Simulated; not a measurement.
# HfHg, a composed functional: a self-consistent calculation at fixed positions

Program: an electronic-structure code (development build), plane waves with its own PAW datasets. The cell is a known structure type with other elements put in, at an estimated volume. It was generated, and needn't be a real material.

## Input

Lengths are in Å, energies in eV and positions fractional. Keys for the starting density, mixing and convergence are left out.

```yaml
crystal:
  lattice:
    - [3.4767, 0.0, 0.0]
    - [0.0, 3.4767, 0.0]
    - [0.0, 0.0, 3.4767]
  atoms:
    - { symbol: Hf, position: [0.5, 0.5, 0.5] }
    - { symbol: Hg, position: [0.0, 0.0, 0.0] }
kpoints:
  mp_grid: { grid: [3, 3, 3], shift: [0, 0, 0] }
magnetization:
  spin_polarized: false
scf:
  occupations: { method: gaussian, width: 0.0123 }
hamiltonian:
  pseudopotentials: { kind: paw }
  xc:
    exchange: pbe
    correlation: pbe
    exx: { coeff: 0.115, omega: 0.293 }
basis:
  ecutwfc: 420
```

## Result

The hybrid ran on the mesh above. Its free energy and density were then corrected to a 5×5×5 mesh, by adding the change that a PBE run showed between the two meshes.

- Free energy: -29536.4888 eV per cell, -14768.2444 eV per atom (its zero depends on the PAW datasets)
- Valence electrons: 46
- k-points at the start of the run: 4
- Spin: not polarised

Electrons near each atom are the smooth valence density's integral over a sphere (radii in Å: Hf 1.40, Hg 1.40). The spheres may overlap, only waves up to 11 Å⁻¹ are summed, and the values aren't ionic charges.

| Atom | Electrons |
|---|---|
| Hf 1 | 23.82 |
| Hg 2 | 18.81 |

Long-wave Fourier components of the smooth valence density, as its integral over the cell times exp(-iG·r), in electrons:

| h k l | d, Å | Re | Im |
|---|---|---|---|
| 0 0 1 | 3.477 | -4.95 | 0.00 |
| 0 1 0 | 3.477 | -4.95 | 0.00 |
| 1 0 0 | 3.477 | -4.95 | 0.00 |
| 0 1 1 | 2.458 | 25.1 | 0.00 |
| 0 1 -1 | 2.458 | 25.1 | 0.00 |
| 1 0 1 | 2.458 | 25.1 | 0.00 |
| 1 0 -1 | 2.458 | 25.1 | 0.00 |
| 1 1 0 | 2.458 | 25.1 | 0.00 |
| 1 -1 0 | 2.458 | 25.1 | 0.00 |
| 1 1 1 | 2.007 | -4.48 | 0.00 |
| 1 1 -1 | 2.007 | -4.48 | 0.00 |
| 1 -1 1 | 2.007 | -4.48 | 0.00 |
| 1 -1 -1 | 2.007 | -4.48 | 0.00 |
| 0 0 2 | 1.738 | 16.2 | 0.00 |

This state isn't known to be the ground state.
